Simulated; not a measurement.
# AgI, PBE: a self-consistent calculation at fixed positions

Program: an electronic-structure code (development build), plane waves with its own PAW datasets. The cell is a known structure type with other elements put in, then strained and with its atoms displaced. It was generated, and needn't be a real material.

## Input

Lengths are in Å, energies in eV and positions fractional. Keys for the starting density, mixing and convergence are left out.

```yaml
crystal:
  lattice:
    - [3.721276, -0.012153, -0.02967]
    - [-0.012153, 3.701674, -0.022916]
    - [-0.02967, -0.022916, 3.77064]
  atoms:
    - { symbol: Ag, position: [0.997952, 0.979183, 0.999235] }
    - { symbol: I, position: [0.519535, 0.526567, 0.502678] }
kpoints:
  mp_grid: { grid: [5, 5, 5], shift: [0.0, 0.5, 0.5] }
magnetization:
  spin_polarized: false
scf:
  occupations: { method: fermi_dirac, width: 0.0183 }
  lower_state_search: "off"
hamiltonian:
  pseudopotentials: { kind: paw }
  xc: pbe
basis:
  ecutwfc: 420
```

## Result

- Free energy: -15103.1607 eV per cell, -7551.5804 eV per atom (its zero depends on the PAW datasets)
- Energy extrapolated to zero smearing: -15103.1607 eV per cell
- Valence electrons: 36
- k-points at the start of the run: 63
- Spin: not polarised

Electrons near each atom are the smooth valence density's integral over a sphere (radii in Å: Ag 1.40, I 1.40). The spheres may overlap, only waves up to 11 Å⁻¹ are summed, and the values aren't ionic charges.

| Atom | Electrons |
|---|---|
| Ag 1 | 17.81 |
| I 2 | 15.10 |

Long-wave Fourier components of the smooth valence density, as its integral over the cell times exp(-iG·r), in electrons:

| h k l | d, Å | Re | Im |
|---|---|---|---|
| 0 0 1 | 3.770 | 2.46 | 0.27 |
| 1 0 0 | 3.721 | 2.56 | 1.65 |
| 0 1 0 | 3.701 | 2.52 | 3.86 |
| 1 0 -1 | 2.670 | 20.5 | -0.86 |
| 0 1 -1 | 2.658 | 20.3 | 0.10 |
| 1 -1 0 | 2.633 | 20.3 | -0.95 |
| 1 0 1 | 2.627 | 20.2 | -1.03 |
| 0 1 1 | 2.625 | 20.0 | -0.08 |
| 1 1 0 | 2.615 | 19.7 | -0.90 |
| 1 1 -1 | 2.169 | 2.38 | 3.23 |
| 1 -1 -1 | 2.161 | 2.13 | -1.58 |
| 1 -1 1 | 2.156 | 2.13 | -1.24 |
| 1 1 1 | 2.129 | 2.38 | 3.47 |
| 0 0 2 | 1.885 | 13.7 | -0.13 |

This state isn't known to be the ground state.
